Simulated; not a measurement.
# Hg2C8F12, r2SCAN: a self-consistent calculation at fixed positions

Program: an electronic-structure code (development build), plane waves with its own PAW datasets. The cell is a crystal's, with a point defect. It was generated, and needn't be a real material.

## Input

Lengths are in Å, energies in eV and positions fractional. Keys for the starting density, mixing and convergence are left out.

```yaml
crystal:
  lattice:
    - [6.769809, 2.168128, -5.419297]
    - [-1.65102, 5.303332, 0.052363]
    - [1.026457, 3.0649, 5.388811]
  atoms:
    - { symbol: Hg, position: [0.000113, 0.99865, 0.000771] }
    - { symbol: Hg, position: [0.498347, 0.498863, 0.506101] }
    - { symbol: C, position: [0.201469, 0.12541, 0.004486] }
    - { symbol: C, position: [0.700856, 0.620341, 0.510228] }
    - { symbol: C, position: [0.298186, 0.387367, 0.485912] }
    - { symbol: F, position: [0.800205, 0.881543, 0.991542] }
    - { symbol: F, position: [0.320894, 0.947042, 0.05927] }
    - { symbol: F, position: [0.822935, 0.441056, 0.566205] }
    - { symbol: F, position: [0.175304, 0.552639, 0.428894] }
    - { symbol: F, position: [0.677699, 0.05425, 0.930483] }
    - { symbol: C, position: [0.227949, 0.360322, 0.96895] }
    - { symbol: C, position: [0.72648, 0.858835, 0.465052] }
    - { symbol: C, position: [0.275483, 0.139203, 0.536168] }
    - { symbol: C, position: [0.770506, 0.640314, 0.035865] }
    - { symbol: C, position: [0.351909, 0.436495, 0.97426] }
    - { symbol: F, position: [0.857924, 0.937293, 0.472386] }
    - { symbol: F, position: [0.142624, 0.062476, 0.526163] }
    - { symbol: F, position: [0.645437, 0.568968, 0.02201] }
    - { symbol: F, position: [0.122835, 0.549052, 0.90349] }
    - { symbol: F, position: [0.62135, 0.046853, 0.40723] }
    - { symbol: F, position: [0.37711, 0.942671, 0.593912] }
    - { symbol: F, position: [0.873372, 0.451751, 0.087214] }
kpoints:
  mp_grid: { grid: [2, 4, 4], shift: [0.5, 0.0, 0.5] }
magnetization:
  spin_polarized: false
scf:
  occupations: { method: gaussian, width: 0.0324 }
  lower_state_search: "off"
hamiltonian:
  pseudopotentials: { kind: paw }
  xc: r2scan
basis:
  ecutwfc: 500
```

## Result

- Free energy: -39346.2787 eV per cell, -1788.4672 eV per atom (its zero depends on the PAW datasets)
- Energy extrapolated to zero smearing: -39346.2776 eV per cell
- Valence electrons: 156
- k-points at the start of the run: 16
- Spin: not polarised

Electrons near each atom are the smooth valence density's integral over a sphere (radii in Å: Hg 1.40, C 1.06, F 0.96). The spheres may overlap, only waves up to 11 Å⁻¹ are summed, and the values aren't ionic charges.

| Atom | Electrons |
|---|---|
| Hg 1 | 19.03 |
| Hg 2 | 19.17 |
| C 3 | 5.19 |
| C 4 | 5.18 |
| C 5 | 5.32 |
| F 6 | 7.46 |
| F 7 | 6.89 |
| F 8 | 6.89 |
| F 9 | 6.94 |
| F 10 | 7.10 |
| C 11 | 6.26 |
| C 12 | 6.30 |
| C 13 | 6.10 |
| C 14 | 6.81 |
| C 15 | 4.22 |
| F 16 | 6.99 |
| F 17 | 6.98 |
| F 18 | 7.04 |
| F 19 | 6.99 |
| F 20 | 6.97 |
| F 21 | 6.95 |
| F 22 | 6.96 |

Long-wave Fourier components of the smooth valence density, as its integral over the cell times exp(-iG·r), in electrons:

| h k l | d, Å | Re | Im |
|---|---|---|---|
| 1 0 0 | 8.506 | 2.71 | 4.80 |
| 0 0 1 | 5.412 | 0.17 | 0.93 |
| 1 0 -1 | 5.375 | 26.4 | 5.66 |
| 0 1 0 | 4.980 | 4.74 | 3.30 |
| 0 1 1 | 4.903 | 20.4 | 3.12 |
| 1 1 0 | 4.580 | 6.75 | 0.14 |
| 1 -1 -1 | 4.540 | -0.18 | -0.04 |
| 2 0 0 | 4.253 | -11.2 | -1.23 |
| 1 -1 0 | 4.062 | 30.1 | 0.67 |
| 1 0 1 | 4.038 | 32.5 | 4.68 |
| 1 1 1 | 4.006 | -1.52 | 0.24 |
| 2 0 -1 | 3.993 | -3.05 | -1.91 |
| 2 1 0 | 3.478 | -3.92 | 1.97 |
| 2 -1 -1 | 3.469 | 16.7 | 6.19 |

This state isn't known to be the ground state.
